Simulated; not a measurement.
# NiCr2S3Se, r2SCAN: a self-consistent calculation at fixed positions

Program: an electronic-structure code (development build), plane waves with its own PAW datasets. The cell is a crystal's, with a point defect. It was generated, and needn't be a real material.

## Input

Lengths are in Å, energies in eV and positions fractional. Keys for the starting density, mixing and convergence are left out.

```yaml
crystal:
  lattice:
    - [0.1026, 3.462091, 0.025273]
    - [5.97067, 0.178199, -0.131715]
    - [-2.707949, 1.603854, -5.697748]
  atoms:
    - { symbol: Ni, position: [0.613961, 0.470567, 0.968562] }
    - { symbol: Cr, position: [0.217677, 0.723884, 0.463832] }
    - { symbol: Cr, position: [0.697714, 0.240144, 0.466639] }
    - { symbol: S, position: [0.83043, 0.446503, 0.212983] }
    - { symbol: S, position: [0.174571, 0.485354, 0.785322] }
    - { symbol: Se, position: [0.394635, 0.972778, 0.240079] }
    - { symbol: S, position: [0.582123, 0.067162, 0.784338] }
kpoints:
  mp_grid: { grid: [5, 4, 3], shift: [0.5, 0.0, 0.0] }
magnetization:
  spin_polarized: false
scf:
  occupations: { method: methfessel_paxton, width: 0.0281 }
  lower_state_search: "off"
hamiltonian:
  pseudopotentials: { kind: paw }
  xc: r2scan
basis:
  ecutwfc: 500
```

## Result

- Free energy: -20805.3478 eV per cell, -2972.1925 eV per atom (its zero depends on the PAW datasets)
- Energy extrapolated to zero smearing: -20805.3475 eV per cell
- Valence electrons: 80
- k-points at the start of the run: 31
- Spin: not polarised

Electrons near each atom are the smooth valence density's integral over a sphere (radii in Å: Ni 1.38, Cr 1.40, S 1.32, Se 1.40). The spheres may overlap, only waves up to 11 Å⁻¹ are summed, and the values aren't ionic charges.

| Atom | Electrons |
|---|---|
| Ni 1 | 18.58 |
| Cr 2 | 13.02 |
| Cr 3 | 13.50 |
| S 4 | 5.71 |
| S 5 | 5.64 |
| Se 6 | 15.21 |
| S 7 | 5.23 |

Long-wave Fourier components of the smooth valence density, as its integral over the cell times exp(-iG·r), in electrons:

| h k l | d, Å | Re | Im |
|---|---|---|---|
| 0 0 1 | 5.769 | -3.74 | -11.6 |
| 0 1 0 | 5.429 | -8.15 | -4.62 |
| 0 1 -1 | 5.162 | -18.5 | 9.18 |
| 1 0 0 | 3.327 | -20.9 | 3.34 |
| 0 1 1 | 3.326 | -9.61 | -14.1 |
| 1 0 1 | 3.297 | -15.1 | 13.9 |
| 0 1 -2 | 3.143 | -22.9 | 3.56 |
| 1 1 0 | 3.071 | 18.6 | -6.30 |
| 0 2 -1 | 2.976 | 27.2 | 10.8 |
| 1 -1 1 | 2.914 | 16.3 | 5.75 |
| 0 0 2 | 2.885 | 11.6 | 12.7 |
| 1 1 1 | 2.730 | -16.2 | -9.53 |
| 0 2 0 | 2.714 | 10.0 | 4.22 |
| 1 1 -1 | 2.692 | 4.41 | -16.4 |

This state isn't known to be the ground state.
